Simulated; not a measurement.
# I2O2Cl2, LDA with spin-orbit coupling: a self-consistent calculation at fixed positions

Program: an electronic-structure code (development build), plane waves with its own PAW datasets. The cell is strained, with displaced atoms. It was generated, and needn't be a real material.

## Input

Lengths are in Å, energies in eV and positions fractional. Keys for the starting density, mixing and convergence are left out.

```yaml
crystal:
  lattice:
    - [4.088384, -0.020705, -0.039906]
    - [-0.017944, 3.554486, -0.015899]
    - [-0.079322, -0.036464, 8.130926]
  atoms:
    - { symbol: I, position: [0.99164, 0.497743, 0.114471] }
    - { symbol: I, position: [0.496162, 0.999135, 0.879] }
    - { symbol: O, position: [0.00435, 0.001177, 0.978549] }
    - { symbol: O, position: [0.495833, 0.504959, 0.028488] }
    - { symbol: Cl, position: [0.002082, 0.003242, 0.343311] }
    - { symbol: Cl, position: [0.49594, 0.504765, 0.652843] }
kpoints:
  mp_grid: { grid: [5, 5, 3], shift: [0.0, 0.0, 0.0] }
magnetization:
  noncollinear: true
  spin_orbit: true
scf:
  occupations: { method: fermi_dirac, width: 0.029 }
hamiltonian:
  pseudopotentials: { kind: paw_fr }
  xc: lda
basis:
  ecutwfc: 420
```

## Result

- Free energy: -17907.2787 eV per cell, -2984.5464 eV per atom (its zero depends on the PAW datasets)
- Energy extrapolated to zero smearing: -17907.2728 eV per cell
- Valence electrons: 60
- k-points at the start of the run: 38
- Spin: spinor wavefunctions, with every site's spin moment under 0.01 μB

Electrons near each atom are the smooth valence density's integral over a sphere (radii in Å: I 1.40, O 0.95, Cl 1.28). The spheres may overlap, only waves up to 11 Å⁻¹ are summed, and the values aren't ionic charges.

| Atom | Electrons |
|---|---|
| I 1 | 15.32 |
| I 2 | 15.25 |
| O 3 | 5.74 |
| O 4 | 5.71 |
| Cl 5 | 6.19 |
| Cl 6 | 6.19 |

Long-wave Fourier components of the smooth valence density, as its integral over the cell times exp(-iG·r), in electrons:

| h k l | d, Å | Re | Im |
|---|---|---|---|
| 0 0 1 | 8.130 | 27.0 | 0.13 |
| 1 0 0 | 4.088 | 0.01 | -0.11 |
| 0 0 2 | 4.065 | 8.33 | -0.37 |
| 1 0 -1 | 3.681 | -0.22 | 21.4 |
| 1 0 1 | 3.624 | 1.04 | -21.0 |
| 0 1 0 | 3.554 | 0.05 | 0.05 |
| 0 1 -1 | 3.268 | 0.10 | -9.40 |
| 0 1 1 | 3.246 | -0.43 | 9.38 |
| 1 0 -2 | 2.911 | 0.07 | 10.4 |
| 1 0 2 | 2.854 | 1.43 | -10.5 |
| 0 0 3 | 2.710 | 2.13 | -0.92 |
| 1 -1 0 | 2.696 | -4.27 | -0.18 |
| 0 1 -2 | 2.688 | -0.78 | -26.0 |
| 1 1 0 | 2.669 | -4.21 | -1.14 |

This state isn't known to be the ground state.
